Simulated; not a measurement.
# YBaPt2O5, r2SCAN: a self-consistent calculation at fixed positions

Program: an electronic-structure code (development build), plane waves with its own PAW datasets. The cell is a known structure type with other elements put in, then strained and with its atoms displaced. It was generated, and needn't be a real material.

## Input

Lengths are in Å, energies in eV and positions fractional. Keys for the starting density, mixing and convergence are left out.

```yaml
crystal:
  lattice:
    - [3.994626, -0.043739, 0.035387]
    - [-0.043576, 4.045262, -6.2e-05]
    - [0.068115, -0.00012, 7.592266]
  atoms:
    - { symbol: "Y", position: [0.018843, 0.993016, 0.520532] }
    - { symbol: Ba, position: [0.953865, 0.970574, 0.034164] }
    - { symbol: Pt, position: [0.418942, 0.480923, 0.238642] }
    - { symbol: Pt, position: [0.545082, 0.4912, 0.735103] }
    - { symbol: O, position: [0.500187, 0.498349, 0.011079] }
    - { symbol: O, position: [0.518117, 0.96453, 0.343154] }
    - { symbol: O, position: [0.574757, 0.024649, 0.688565] }
    - { symbol: O, position: [0.995921, 0.519863, 0.302618] }
    - { symbol: O, position: [0.010027, 0.51758, 0.656072] }
kpoints:
  mp_grid: { grid: [5, 5, 3], shift: [0.5, 0.0, 0.5] }
magnetization:
  spin_polarized: false
scf:
  occupations: { method: fermi_dirac }
  lower_state_search: "off"
hamiltonian:
  pseudopotentials: { kind: paw }
  xc: r2scan
basis:
  ecutwfc: 500
```

## Result

- Free energy: -37740.0374 eV per cell, -4193.3375 eV per atom (its zero depends on the PAW datasets)
- Energy extrapolated to zero smearing: -37739.9884 eV per cell
- Valence electrons: 87
- k-points at the start of the run: 38
- Spin: not polarised

Electrons near each atom are the smooth valence density's integral over a sphere (radii in Å: Y 1.40, Ba 1.40, Pt 1.40, O 0.95). The spheres may overlap, only waves up to 11 Å⁻¹ are summed, and the values aren't ionic charges.

| Atom | Electrons |
|---|---|
| Y 1 | 8.96 |
| Ba 2 | 7.42 |
| Pt 3 | 18.03 |
| Pt 4 | 17.38 |
| O 5 | 5.90 |
| O 6 | 5.65 |
| O 7 | 5.79 |
| O 8 | 5.85 |
| O 9 | 5.77 |

Long-wave Fourier components of the smooth valence density, as its integral over the cell times exp(-iG·r), in electrons:

| h k l | d, Å | Re | Im |
|---|---|---|---|
| 0 0 1 | 7.591 | -6.52 | -1.09 |
| 0 1 0 | 4.045 | -19.7 | 0.48 |
| 1 0 0 | 3.993 | -17.2 | 0.72 |
| 0 0 2 | 3.796 | -21.0 | -9.11 |
| 0 1 1 | 3.570 | -5.62 | 0.70 |
| 0 1 -1 | 3.569 | -7.75 | -1.46 |
| 1 0 1 | 3.561 | -16.8 | -1.22 |
| 1 0 -1 | 3.509 | 3.81 | 1.57 |
| 1 -1 0 | 2.873 | 14.8 | 1.87 |
| 1 1 0 | 2.811 | 13.6 | 7.96 |
| 1 0 2 | 2.776 | 20.9 | -0.57 |
| 0 1 2 | 2.768 | 21.7 | 5.54 |
| 0 1 -2 | 2.767 | 24.0 | -1.79 |
| 1 0 -2 | 2.727 | 19.5 | 2.02 |

This state isn't known to be the ground state.
